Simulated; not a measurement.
# InTbAu2Bi2EuIO4, r2SCAN: a self-consistent calculation at fixed positions

Program: an electronic-structure code (development build), plane waves with its own PAW datasets. The cell is a stack of two films. It was generated, and needn't be a real material.

## Input

Lengths are in Å, energies in eV and positions fractional. Keys for the starting density, mixing and convergence are left out.

```yaml
crystal:
  lattice:
    - [4.529909, 0.045711, -0.047221]
    - [-1.212921, 4.064332, -0.098549]
    - [-0.143974, -0.367664, 13.09792]
  atoms:
    - { symbol: In, position: [0.456374, 0.548632, 0.218061] }
    - { symbol: Tb, position: [0.783684, 0.22103, 0.042587] }
    - { symbol: Au, position: [0.783621, 0.221422, 0.300567] }
    - { symbol: Au, position: [0.124748, 0.894588, 0.126841] }
    - { symbol: Bi, position: [0.509523, 0.605522, 0.579003] }
    - { symbol: Bi, position: [0.50171, 0.589058, 0.898368] }
    - { symbol: Eu, position: [0.017532, 0.093154, 0.739221] }
    - { symbol: I, position: [0.020601, 0.101442, 0.428568] }
    - { symbol: O, position: [0.501812, 0.094592, 0.646456] }
    - { symbol: O, position: [0.009112, 0.599031, 0.648525] }
    - { symbol: O, position: [0.506612, 0.095908, 0.825044] }
    - { symbol: O, position: [0.00884, 0.5807, 0.826384] }
kpoints:
  mp_grid: { grid: [4, 5, 2], shift: [0.0, 0.0, 0.5] }
magnetization:
  spin_polarized: false
scf:
  occupations: { method: cold, width: 0.1585 }
hamiltonian:
  pseudopotentials: { kind: paw }
  xc: r2scan
basis:
  ecutwfc: 500
```

## Result

- Free energy: -85285.5920 eV per cell, -7107.1327 eV per atom (its zero depends on the PAW datasets)
- Energy extrapolated to zero smearing: -85285.5815 eV per cell
- Valence electrons: 158
- k-points at the start of the run: 20
- Spin: not polarised

Electrons near each atom are the smooth valence density's integral over a sphere (radii in Å: In 1.40, Tb 1.40, Au 1.40, Bi 1.40, Eu 1.40, I 1.40, O 0.95). The spheres may overlap, only waves up to 11 Å⁻¹ are summed, and the values aren't ionic charges.

| Atom | Electrons |
|---|---|
| In 1 | 11.54 |
| Tb 2 | 16.90 |
| Au 3 | 18.38 |
| Au 4 | 18.00 |
| Bi 5 | 12.63 |
| Bi 6 | 12.79 |
| Eu 7 | 14.69 |
| I 8 | 15.63 |
| O 9 | 5.63 |
| O 10 | 5.61 |
| O 11 | 5.60 |
| O 12 | 5.59 |

Long-wave Fourier components of the smooth valence density, as its integral over the cell times exp(-iG·r), in electrons:

| h k l | d, Å | Re | Im |
|---|---|---|---|
| 0 0 1 | 13.081 | 8.62 | -3.30 |
| 0 0 2 | 6.540 | -14.5 | -10.4 |
| 0 0 3 | 4.360 | 0.36 | -6.09 |
| 1 0 0 | 4.352 | 11.5 | 13.0 |
| 1 0 -1 | 4.175 | -11.9 | 8.93 |
| 1 0 1 | 4.085 | 3.86 | -4.17 |
| 0 1 0 | 4.072 | 10.8 | -19.0 |
| 0 1 -1 | 3.950 | 8.38 | 9.70 |
| 0 1 1 | 3.828 | -12.2 | -2.16 |
| 1 0 -2 | 3.685 | 6.51 | 3.12 |
| 1 0 2 | 3.564 | -14.4 | 3.83 |
| 0 1 -2 | 3.545 | -17.3 | 6.40 |
| 1 -1 0 | 3.496 | 2.36 | 11.4 |
| 1 -1 1 | 3.393 | -11.5 | -4.45 |

This state isn't known to be the ground state.
